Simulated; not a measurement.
# Ge2EuRu2, PBE: a self-consistent calculation at fixed positions

Program: an electronic-structure code (development build), plane waves with its own PAW datasets. The cell is a known structure type with other elements put in, at an estimated volume. It was generated, and needn't be a real material.

## Input

Lengths are in Å, energies in eV and positions fractional. Keys for the starting density, mixing and convergence are left out.

```yaml
crystal:
  lattice:
    - [0.0, 4.31819985, 0.0]
    - [4.31819985, 0.0, 0.0]
    - [2.15909943, 2.15909943, -5.03418598]
  atoms:
    - { symbol: Ge, position: [0.375, 0.375, 0.25] }
    - { symbol: Ge, position: [0.625, 0.625, 0.75] }
    - { symbol: Eu, position: [0.0, 0.0, 0.0] }
    - { symbol: Ru, position: [0.75, 0.25, 0.5] }
    - { symbol: Ru, position: [0.25, 0.75, 0.5] }
kpoints:
  mp_grid: { grid: [5, 5, 4], shift: [0.0, 0.0, 0.5] }
magnetization:
  spin_polarized: true
scf:
  occupations: { method: fermi_dirac, width: 0.0147 }
hamiltonian:
  pseudopotentials: { kind: paw }
  xc: pbe
basis:
  ecutwfc: 420
```

## Result

- Free energy: -29116.4505 eV per cell, -5823.2901 eV per atom (its zero depends on the PAW datasets)
- Energy extrapolated to zero smearing: -29116.4490 eV per cell
- Valence electrons: 77
- k-points at the start of the run: 30
- Spin: collinear
- Total spin moment of the cell: about 6.9 μB

Electrons near each atom are the smooth valence density's integral over a sphere (radii in Å: Ge 1.40, Eu 1.40, Ru 1.40). The spheres may overlap, only waves up to 11 Å⁻¹ are summed, and the values aren't ionic charges. The spin moments are the program's own, from other spheres that don't overlap.

| Atom | Electrons | Spin moment, μB |
|---|---|---|
| Ge 1 | 13.35 | 0.00 |
| Ge 2 | 13.35 | 0.00 |
| Eu 3 | 14.78 | 6.68 |
| Ru 4 | 15.21 | -0.01 |
| Ru 5 | 15.21 | -0.01 |

Long-wave Fourier components of the smooth valence density, as its integral over the cell times exp(-iG·r), in electrons:

| h k l | d, Å | Re | Im |
|---|---|---|---|
| 0 0 1 | 5.034 | -13.1 | 0.00 |
| 0 1 0 | 3.969 | -3.76 | 0.00 |
| 0 1 1 | 3.969 | -3.76 | 0.00 |
| 1 0 0 | 3.969 | -3.76 | 0.00 |
| 1 0 1 | 3.969 | -3.76 | 0.00 |
| 1 -1 0 | 3.053 | 9.72 | 0.00 |
| 1 1 1 | 3.053 | 9.71 | 0.00 |
| 0 1 2 | 2.650 | 21.3 | 0.00 |
| 0 1 -1 | 2.650 | 21.3 | 0.00 |
| 1 0 2 | 2.650 | 21.3 | 0.00 |
| 1 0 -1 | 2.650 | 21.3 | 0.00 |
| 1 1 0 | 2.611 | 25.2 | 0.00 |
| 1 1 2 | 2.611 | 25.2 | 0.00 |
| 1 -1 1 | 2.611 | 25.2 | 0.00 |

This state isn't known to be the ground state.
